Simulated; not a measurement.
# Be2Cu2, a composed functional: a self-consistent calculation at fixed positions

Program: an electronic-structure code (development build), plane waves with its own PAW datasets. The cell is a slab in vacuum. It was generated, and needn't be a real material.

## Input

Lengths are in Å, energies in eV and positions fractional. Keys for the starting density, mixing and convergence are left out.

```yaml
crystal:
  lattice:
    - [2.774476, 0.0, 0.0]
    - [0.061157, 2.764164, 0.0]
    - [0.0, 0.0, 18.407748]
  atoms:
    - { symbol: Be, position: [0.023368, 0.989134, 0.108292] }
    - { symbol: Be, position: [0.984688, 0.988852, 0.257608] }
    - { symbol: Cu, position: [0.455485, 0.50816, 0.036702] }
    - { symbol: Cu, position: [0.506522, 0.466283, 0.182708] }
kpoints:
  mp_grid: { grid: [6, 6, 1], shift: [0.5, 0.5, 0.0] }
magnetization:
  spin_polarized: false
scf:
  occupations: { method: methfessel_paxton, width: 0.0249 }
  lower_state_search: "off"
hamiltonian:
  pseudopotentials: { kind: paw }
  xc: { exchange: { pbe: 0.59, b88: 0.41 }, correlation: pbe }
basis:
  ecutwfc: 420
```

## Result

- Free energy: -13441.7043 eV per cell, -3360.4261 eV per atom (its zero depends on the PAW datasets)
- Energy extrapolated to zero smearing: -13441.7044 eV per cell
- Valence electrons: 42
- k-points at the start of the run: 18
- Spin: not polarised

Electrons near each atom are the smooth valence density's integral over a sphere (radii in Å: Be 1.31, Cu 1.40). The spheres may overlap, only waves up to 11 Å⁻¹ are summed, and the values aren't ionic charges.

| Atom | Electrons |
|---|---|
| Be 1 | 2.05 |
| Be 2 | 1.56 |
| Cu 3 | 18.44 |
| Cu 4 | 18.77 |

Long-wave Fourier components of the smooth valence density, as the integral over the cell of the density times exp(-iG·r), in electrons:

| h k l | d, Å | Re | Im |
|---|---|---|---|
| 0 0 1 | 18.408 | 27.5 | -24.6 |
| 0 0 2 | 9.204 | 2.90 | -23.5 |
| 0 0 3 | 6.136 | -3.79 | -5.89 |
| 0 0 4 | 4.602 | 8.17 | 2.61 |
| 0 0 5 | 3.682 | 18.9 | -6.98 |
| 0 0 6 | 3.068 | 13.8 | -22.3 |
| 1 0 0 | 2.774 | -26.7 | -3.34 |
| 0 1 0 | 2.764 | -26.8 | -2.18 |
| 1 0 1 | 2.743 | -18.7 | 11.6 |
| 1 0 -1 | 2.743 | -17.9 | -18.8 |
| 0 1 1 | 2.733 | -21.2 | 14.6 |
| 0 1 -1 | 2.733 | -16.2 | -15.5 |
| 1 0 2 | 2.656 | -4.17 | 11.9 |
| 1 0 -2 | 2.656 | -1.49 | -19.5 |

This state isn't known to be the ground state.
